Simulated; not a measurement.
# Ga4Sr4Sn4, a composed functional: a self-consistent calculation at fixed positions

Program: an electronic-structure code (development build), plane waves with its own PAW datasets. The cell is strained, with displaced atoms. It was generated, and needn't be a real material.

## Input

Lengths are in Å, energies in eV and positions fractional. Keys for the starting density, mixing and convergence are left out.

```yaml
crystal:
  lattice:
    - [4.618397, -0.06166, 0.115388]
    - [-2.362597, 3.787746, -0.099886]
    - [0.473112, -0.199755, 18.356164]
  atoms:
    - { symbol: Ga, position: [0.344828, 0.701278, 0.170856] }
    - { symbol: Ga, position: [0.632869, 0.291086, 0.655524] }
    - { symbol: Ga, position: [0.289448, 0.650824, 0.337938] }
    - { symbol: Ga, position: [0.646153, 0.307935, 0.841807] }
    - { symbol: Sr, position: [0.952138, 0.967169, 0.000991] }
    - { symbol: Sr, position: [0.012201, 0.979127, 0.490885] }
    - { symbol: Sn, position: [0.310932, 0.66141, 0.618884] }
    - { symbol: Sn, position: [0.647529, 0.327523, 0.117203] }
    - { symbol: Sn, position: [0.320405, 0.671838, 0.881663] }
    - { symbol: Sn, position: [0.685272, 0.372206, 0.389362] }
    - { symbol: Sr, position: [0.993418, 0.017739, 0.243801] }
    - { symbol: Sr, position: [0.004226, 0.992659, 0.75245] }
kpoints:
  mp_grid: { grid: [5, 5, 1], shift: [0.5, 0.0, 0.0] }
magnetization:
  spin_polarized: false
scf:
  occupations: { method: fermi_dirac }
  lower_state_search: "off"
hamiltonian:
  pseudopotentials: { kind: paw }
  xc: { exchange: r2scan, correlation: pbe }
basis:
  ecutwfc: 500
```

## Result

- Free energy: -53536.7129 eV per cell, -4461.3927 eV per atom (its zero depends on the PAW datasets)
- Energy extrapolated to zero smearing: -53536.6838 eV per cell
- Valence electrons: 148
- k-points at the start of the run: 13
- Spin: not polarised

Electrons near each atom are the smooth valence density's integral over a sphere (radii in Å: Ga 1.40, Sr 1.40, Sn 1.40). The spheres may overlap, only waves up to 11 Å⁻¹ are summed, and the values aren't ionic charges.

| Atom | Electrons |
|---|---|
| Ga 1 | 12.13 |
| Ga 2 | 12.12 |
| Ga 3 | 12.07 |
| Ga 4 | 12.12 |
| Sr 5 | 8.01 |
| Sr 6 | 8.04 |
| Sn 7 | 12.41 |
| Sn 8 | 12.40 |
| Sn 9 | 12.42 |
| Sn 10 | 12.43 |
| Sr 11 | 8.16 |
| Sr 12 | 8.13 |

Long-wave Fourier components of the smooth valence density, as its integral over the cell times exp(-iG·r), in electrons:

| h k l | d, Å | Re | Im |
|---|---|---|---|
| 0 0 1 | 18.335 | -0.59 | -0.81 |
| 0 0 2 | 9.168 | -16.4 | 0.85 |
| 0 0 3 | 6.112 | -2.47 | 1.45 |
| 0 0 4 | 4.584 | -41.2 | 4.59 |
| 1 -1 0 | 3.978 | -20.5 | -3.87 |
| 1 -1 1 | 3.933 | 7.59 | 1.02 |
| 1 0 0 | 3.885 | -15.9 | -2.42 |
| 1 -1 -1 | 3.845 | -6.17 | 2.88 |
| 1 0 1 | 3.825 | -7.97 | -0.39 |
| 1 0 -1 | 3.776 | 2.78 | 5.55 |
| 0 1 0 | 3.755 | -13.5 | 1.41 |
| 1 -1 2 | 3.724 | 8.45 | -3.07 |
| 0 1 -1 | 3.694 | -5.61 | -2.68 |
| 0 0 5 | 3.667 | 5.76 | -6.44 |

This state isn't known to be the ground state.
